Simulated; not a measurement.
# Au8Y6, r2SCAN: a self-consistent calculation at fixed positions

Program: an electronic-structure code (development build), plane waves with its own PAW datasets. The cell is strained, with displaced atoms. It was generated, and needn't be a real material.

## Input

Lengths are in Å, energies in eV and positions fractional. Keys for the starting density, mixing and convergence are left out.

```yaml
crystal:
  lattice:
    - [6.663741, 3.841771, 2.00452]
    - [-6.677666, 3.869695, 1.997134]
    - [0.01722, -7.701842, 1.982165]
  atoms:
    - { symbol: Au, position: [0.455494, 0.793321, 0.963448] }
    - { symbol: Au, position: [0.910317, 0.425149, 0.751206] }
    - { symbol: Au, position: [0.758216, 0.92983, 0.419823] }
    - { symbol: Au, position: [0.535803, 0.211331, 0.053516] }
    - { symbol: Au, position: [0.052104, 0.546765, 0.234691] }
    - { symbol: Au, position: [0.215205, 0.045851, 0.540763] }
    - { symbol: Au, position: [0.014869, 0.02908, 0.016538] }
    - { symbol: Au, position: [0.474236, 0.454896, 0.46761] }
    - { symbol: "Y", position: [0.273904, 0.397599, 0.02616] }
    - { symbol: "Y", position: [0.006996, 0.285079, 0.405465] }
    - { symbol: "Y", position: [0.403523, 0.029411, 0.283725] }
    - { symbol: "Y", position: [0.730183, 0.593917, 0.989592] }
    - { symbol: "Y", position: [0.981231, 0.711111, 0.604955] }
    - { symbol: "Y", position: [0.621572, 0.998194, 0.736306] }
kpoints:
  mp_grid: { grid: [4, 4, 4], shift: [0.0, 0.0, 0.5] }
magnetization:
  spin_polarized: false
scf:
  occupations: { method: cold, width: 0.0697 }
  lower_state_search: "off"
hamiltonian:
  pseudopotentials: { kind: paw }
  xc: r2scan
basis:
  ecutwfc: 500
```

## Result

- Free energy: -128478.6460 eV per cell, -9177.0461 eV per atom (its zero depends on the PAW datasets)
- Energy extrapolated to zero smearing: -128478.6455 eV per cell
- Valence electrons: 218
- k-points at the start of the run: 32
- Spin: not polarised

Electrons near each atom are the smooth valence density's integral over a sphere (radii in Å: Au 1.40, Y 1.40). The spheres may overlap, only waves up to 11 Å⁻¹ are summed, and the values aren't ionic charges.

| Atom | Electrons |
|---|---|
| Au 1 | 17.99 |
| Au 2 | 18.00 |
| Au 3 | 17.99 |
| Au 4 | 17.99 |
| Au 5 | 17.99 |
| Au 6 | 17.94 |
| Au 7 | 18.07 |
| Au 8 | 17.96 |
| Y 9 | 8.85 |
| Y 10 | 8.88 |
| Y 11 | 8.93 |
| Y 12 | 8.82 |
| Y 13 | 8.83 |
| Y 14 | 8.82 |

Long-wave Fourier components of the smooth valence density, as its integral over the cell times exp(-iG·r), in electrons:

| h k l | d, Å | Re | Im |
|---|---|---|---|
| 0 1 -1 | 6.684 | 2.49 | 1.29 |
| 1 -1 0 | 6.671 | -3.66 | -2.84 |
| 1 0 -1 | 6.660 | -1.20 | -2.62 |
| 1 0 0 | 5.317 | 3.59 | 0.50 |
| 0 1 0 | 5.317 | 7.93 | -9.79 |
| 0 0 1 | 5.307 | 3.64 | -10.4 |
| 1 1 -1 | 4.163 | -21.9 | -11.0 |
| 1 -1 1 | 4.159 | -11.6 | -2.13 |
| 1 -1 -1 | 4.147 | -18.6 | 10.1 |
| 1 -2 1 | 3.859 | 23.7 | -0.10 |
| 1 1 -2 | 3.853 | 30.4 | -4.37 |
| 2 -1 -1 | 3.845 | 29.9 | -1.96 |
| 0 2 -1 | 3.536 | -15.0 | -6.22 |
| 2 -1 0 | 3.529 | -17.9 | -5.17 |

This state isn't known to be the ground state.
